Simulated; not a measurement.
# Cr2As4, PBEsol: a self-consistent calculation at fixed positions

Program: an electronic-structure code (development build), plane waves with its own PAW datasets. The cell is a known structure type with other elements put in, at an estimated volume. It was generated, and needn't be a real material.

## Input

Lengths are in Å, energies in eV and positions fractional. Keys for the starting density, mixing and convergence are left out.

```yaml
crystal:
  lattice:
    - [5.49068836, 0.0, 0.0]
    - [0.0, 6.15762678, 0.0]
    - [0.0, 0.0, 2.93290593]
  atoms:
    - { symbol: Cr, position: [0.0, 0.0, 0.0] }
    - { symbol: Cr, position: [0.5, 0.5, 0.5] }
    - { symbol: As, position: [0.1812, 0.359, 0.0] }
    - { symbol: As, position: [0.8188, 0.641, 0.0] }
    - { symbol: As, position: [0.6812, 0.141, 0.5] }
    - { symbol: As, position: [0.3188, 0.859, 0.5] }
kpoints:
  mp_grid: { grid: [4, 3, 6], shift: [0.0, 0.5, 0.5] }
magnetization:
  spin_polarized: false
scf:
  occupations: { method: fermi_dirac }
  lower_state_search: "off"
hamiltonian:
  pseudopotentials: { kind: paw }
  xc: pbesol
basis:
  ecutwfc: 420
```

## Result

- Free energy: -25950.7851 eV per cell, -4325.1309 eV per atom (its zero depends on the PAW datasets)
- Energy extrapolated to zero smearing: -25950.6743 eV per cell
- Valence electrons: 88
- k-points at the start of the run: 18
- Spin: not polarised

Electrons near each atom are the smooth valence density's integral over a sphere (radii in Å: Cr 1.40, As 1.40). The spheres may overlap, only waves up to 11 Å⁻¹ are summed, and the values aren't ionic charges.

| Atom | Electrons |
|---|---|
| Cr 1 | 13.78 |
| Cr 2 | 13.78 |
| As 3 | 14.18 |
| As 4 | 14.18 |
| As 5 | 14.18 |
| As 6 | 14.18 |

Long-wave Fourier components of the smooth valence density, as the integral over the cell of the density times exp(-iG·r), in electrons:

| h k l | d, Å | Re | Im |
|---|---|---|---|
| 1 1 0 | 4.098 | 9.72 | 0.00 |
| 1 -1 0 | 4.098 | 9.72 | 0.00 |
| 0 2 0 | 3.079 | 10.9 | 0.00 |
| 2 0 0 | 2.745 | -6.98 | 0.00 |
| 1 2 0 | 2.685 | 33.0 | 0.00 |
| 1 -2 0 | 2.685 | -33.0 | 0.00 |
| 0 1 1 | 2.648 | -6.07 | 0.00 |
| 0 1 -1 | 2.648 | -6.07 | 0.00 |
| 1 0 1 | 2.587 | 31.9 | 0.00 |
| 1 0 -1 | 2.587 | 31.9 | 0.00 |
| 2 1 0 | 2.507 | -20.7 | 0.00 |
| 2 -1 0 | 2.507 | 20.7 | 0.00 |
| 1 1 1 | 2.385 | -23.7 | 0.00 |
| 1 1 -1 | 2.385 | -23.7 | 0.00 |

This state isn't known to be the ground state. Spin polarisation was switched off, and a magnetic state may lie much lower.
